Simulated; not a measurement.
# Tl2Se4Al2B, r2SCAN: a self-consistent calculation at fixed positions

Program: an electronic-structure code (development build), plane waves with its own PAW datasets. The cell is a crystal's, with a point defect. It was generated, and needn't be a real material.

## Input

Lengths are in Å, energies in eV and positions fractional. Keys for the starting density, mixing and convergence are left out.

```yaml
crystal:
  lattice:
    - [-0.076898, -0.024854, 6.591468]
    - [3.981413, -4.040561, 3.262282]
    - [4.069017, 4.051267, -3.361137]
  atoms:
    - { symbol: Tl, position: [0.235393, 0.000678, 7.0e-05] }
    - { symbol: Tl, position: [0.741421, 0.005027, 0.006608] }
    - { symbol: Se, position: [0.676, 0.497839, 0.840398] }
    - { symbol: Se, position: [0.137928, 0.176029, 0.485559] }
    - { symbol: Se, position: [0.343057, 0.499816, 0.164608] }
    - { symbol: Se, position: [0.832417, 0.837046, 0.508222] }
    - { symbol: Al, position: [0.761062, 0.497342, 0.496482] }
    - { symbol: Al, position: [0.271285, 0.496064, 0.509603] }
    - { symbol: B, position: [0.971686, 0.638907, 0.836813] }
kpoints:
  mp_grid: { grid: [4, 3, 3], shift: [0.5, 0.0, 0.0] }
magnetization:
  spin_polarized: false
scf:
  occupations: { method: gaussian, width: 0.0783 }
  lower_state_search: "off"
hamiltonian:
  pseudopotentials: { kind: paw }
  xc: r2scan
basis:
  ecutwfc: 500
```

## Result

- Free energy: -46068.4849 eV per cell, -5118.7205 eV per atom (its zero depends on the PAW datasets)
- Energy extrapolated to zero smearing: -46068.4810 eV per cell
- Valence electrons: 99
- k-points at the start of the run: 18
- Spin: not polarised

Electrons near each atom are the smooth valence density's integral over a sphere (radii in Å: Tl 1.40, Se 1.40, Al 1.40, B 1.15). The spheres may overlap, only waves up to 11 Å⁻¹ are summed, and the values aren't ionic charges.

| Atom | Electrons |
|---|---|
| Tl 1 | 11.16 |
| Tl 2 | 11.22 |
| Se 3 | 15.05 |
| Se 4 | 15.08 |
| Se 5 | 15.13 |
| Se 6 | 15.06 |
| Al 7 | 2.26 |
| Al 8 | 1.91 |
| B 9 | 2.53 |

Long-wave Fourier components of the smooth valence density, as its integral over the cell times exp(-iG·r), in electrons:

| h k l | d, Å | Re | Im |
|---|---|---|---|
| 0 0 1 | 5.705 | 5.41 | 0.94 |
| 0 1 0 | 5.691 | 1.45 | 0.51 |
| 1 0 -1 | 5.160 | 0.27 | -3.28 |
| 1 1 -1 | 5.123 | 1.53 | 3.29 |
| 1 0 0 | 5.084 | 4.48 | 2.83 |
| 1 1 0 | 5.040 | 0.83 | 0.00 |
| 0 1 -1 | 4.033 | -3.57 | 2.38 |
| 0 1 1 | 4.024 | -8.98 | -0.68 |
| 2 1 -1 | 3.295 | 29.7 | 0.22 |
| 1 0 -2 | 3.196 | 32.2 | -1.49 |
| 1 1 -2 | 3.189 | -34.2 | 0.85 |
| 1 -1 -1 | 3.182 | -34.9 | -2.14 |
| 1 -1 0 | 3.166 | 32.8 | 0.97 |
| 1 2 -1 | 3.156 | 32.1 | -1.30 |

This state isn't known to be the ground state.
